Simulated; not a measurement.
# Ag2Li4Pb2, a composed functional: a self-consistent calculation at fixed positions

Program: an electronic-structure code (development build), plane waves with its own PAW datasets. The cell is strained, with displaced atoms. It was generated, and needn't be a real material.

## Input

Lengths are in Å, energies in eV and positions fractional. Keys for the starting density, mixing and convergence are left out.

```yaml
crystal:
  lattice:
    - [-3.295771, -0.004074, 3.318337]
    - [3.299833, 0.019602, 3.322399]
    - [0.023676, 6.637475, 0.015528]
  atoms:
    - { symbol: Ag, position: [0.025333, 0.518514, 0.763714] }
    - { symbol: Ag, position: [0.526272, 0.026669, 0.240207] }
    - { symbol: Li, position: [0.001653, 0.483917, 0.254917] }
    - { symbol: Li, position: [0.499232, 0.999255, 0.739868] }
    - { symbol: Pb, position: [0.021516, 0.001278, 0.000505] }
    - { symbol: Pb, position: [0.522522, 0.484266, 0.506726] }
    - { symbol: Li, position: [0.003768, 0.992447, 0.505484] }
    - { symbol: Li, position: [0.493308, 0.487827, 0.996912] }
kpoints:
  mp_grid: { grid: [2, 2, 2], shift: [0, 0, 0] }
magnetization:
  spin_polarized: false
scf:
  occupations: { method: fermi_dirac, width: 0.0173 }
hamiltonian:
  pseudopotentials: { kind: paw }
  xc: { preset: r2scan0, exx: 0.272 }
basis:
  ecutwfc: 500
```

## Result

The hybrid ran on the mesh above. Its free energy and density were then corrected to a 4×4×3 mesh, by adding the change that an r2SCAN run showed between the two meshes.

- Free energy: -39865.7712 eV per cell, -4983.2214 eV per atom (its zero depends on the PAW datasets)
- Valence electrons: 78
- k-points at the start of the run: 8
- Spin: not polarised

Electrons near each atom are the smooth valence density's integral over a sphere (radii in Å: Ag 1.40, Li 1.40, Pb 1.40). The spheres may overlap, only waves up to 11 Å⁻¹ are summed, and the values aren't ionic charges.

| Atom | Electrons |
|---|---|
| Ag 1 | 18.17 |
| Ag 2 | 18.15 |
| Li 3 | 2.67 |
| Li 4 | 2.70 |
| Pb 5 | 12.17 |
| Pb 6 | 12.15 |
| Li 7 | 2.59 |
| Li 8 | 2.64 |

Long-wave Fourier components of the smooth valence density, as the integral over the cell of the density times exp(-iG·r), in electrons:

| h k l | d, Å | Re | Im |
|---|---|---|---|
| 0 0 1 | 6.637 | 2.33 | 0.58 |
| 0 1 0 | 4.682 | -0.05 | -2.22 |
| 1 0 0 | 4.677 | 0.01 | -0.03 |
| 0 1 1 | 3.841 | 9.70 | -24.6 |
| 1 0 -1 | 3.826 | 10.1 | -27.0 |
| 1 0 1 | 3.820 | 19.4 | 21.6 |
| 0 1 -1 | 3.811 | 18.3 | 25.7 |
| 1 1 0 | 3.320 | -9.38 | 6.68 |
| 0 0 2 | 3.319 | -10.2 | -0.31 |
| 1 -1 0 | 3.298 | -10.8 | -2.44 |
| 1 1 1 | 2.975 | -1.13 | 0.18 |
| 1 1 -1 | 2.964 | -2.21 | -0.20 |
| 1 -1 -1 | 2.962 | -1.22 | 0.52 |
| 1 -1 1 | 2.945 | -1.79 | 1.32 |

This state isn't known to be the ground state.
